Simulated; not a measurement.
# Pb2S4N4C4, a composed functional: a self-consistent calculation at fixed positions

Program: an electronic-structure code (development build), plane waves with its own PAW datasets. The cell is strained, with displaced atoms. It was generated, and needn't be a real material.

## Input

Lengths are in Å, energies in eV and positions fractional. Keys for the starting density, mixing and convergence are left out.

```yaml
crystal:
  lattice:
    - [4.73666, 3.239754, 0.060515]
    - [4.688722, -3.169191, -0.004494]
    - [0.33542, -0.07858, -7.956631]
  atoms:
    - { symbol: Pb, position: [0.887821, 0.12122, 0.749471] }
    - { symbol: Pb, position: [0.118773, 0.908211, 0.25229] }
    - { symbol: S, position: [0.78323, 0.635128, 0.674038] }
    - { symbol: S, position: [0.335769, 0.243249, 0.816527] }
    - { symbol: S, position: [0.218632, 0.363311, 0.320945] }
    - { symbol: S, position: [0.648771, 0.782254, 0.174846] }
    - { symbol: "N", position: [0.280739, 0.818553, 0.563987] }
    - { symbol: "N", position: [0.164168, 0.724694, 0.958963] }
    - { symbol: "N", position: [0.71948, 0.173085, 0.456939] }
    - { symbol: "N", position: [0.827371, 0.297995, 0.049394] }
    - { symbol: C, position: [0.496313, 0.750738, 0.592924] }
    - { symbol: C, position: [0.250507, 0.510678, 0.892683] }
    - { symbol: C, position: [0.501117, 0.236748, 0.406628] }
    - { symbol: C, position: [0.74018, 0.492184, 0.102621] }
kpoints:
  mp_grid: { grid: [4, 4, 3], shift: [0.0, 0.5, 0.5] }
magnetization:
  spin_polarized: false
scf:
  occupations: { method: methfessel_paxton, width: 0.064 }
  lower_state_search: "off"
hamiltonian:
  pseudopotentials: { kind: paw }
  xc:
    exchange: { pbe: { weight: 1.0, kappa: 0.649, mu: 0.1901 } }
    correlation: pbe
basis:
  ecutwfc: 420
```

## Result

- Free energy: -29800.9268 eV per cell, -2128.6376 eV per atom (its zero depends on the PAW datasets)
- Energy extrapolated to zero smearing: -29800.9268 eV per cell
- Valence electrons: 88
- k-points at the start of the run: 24
- Spin: not polarised

Electrons near each atom are the smooth valence density's integral over a sphere (radii in Å: Pb 1.40, S 1.32, N 1.02, C 1.06). The spheres may overlap, only waves up to 11 Å⁻¹ are summed, and the values aren't ionic charges.

| Atom | Electrons |
|---|---|
| Pb 1 | 11.84 |
| Pb 2 | 11.82 |
| S 3 | 5.62 |
| S 4 | 5.81 |
| S 5 | 5.61 |
| S 6 | 5.62 |
| N 7 | 5.30 |
| N 8 | 5.11 |
| N 9 | 5.16 |
| N 10 | 5.44 |
| C 11 | 4.79 |
| C 12 | 4.67 |
| C 13 | 4.57 |
| C 14 | 5.01 |

Long-wave Fourier components of the smooth valence density, as the integral over the cell of the density times exp(-iG·r), in electrons:

| h k l | d, Å | Re | Im |
|---|---|---|---|
| 0 0 1 | 7.957 | -0.51 | 0.48 |
| 1 0 0 | 5.337 | 9.21 | -0.51 |
| 0 1 0 | 5.259 | 7.90 | -1.29 |
| 1 1 0 | 4.709 | 19.1 | -2.19 |
| 0 1 1 | 4.464 | -1.54 | -1.23 |
| 1 0 1 | 4.440 | 1.46 | 0.52 |
| 1 0 -1 | 4.425 | 13.3 | -0.54 |
| 0 1 -1 | 4.315 | -13.2 | 1.84 |
| 1 1 1 | 4.119 | -1.05 | 0.23 |
| 1 1 -1 | 3.990 | 1.13 | -1.06 |
| 0 0 2 | 3.979 | -11.2 | -1.32 |
| 0 1 2 | 3.231 | 1.55 | 1.53 |
| 1 -1 0 | 3.204 | -3.26 | 0.27 |
| 1 0 2 | 3.196 | 1.44 | 1.85 |

This state isn't known to be the ground state.
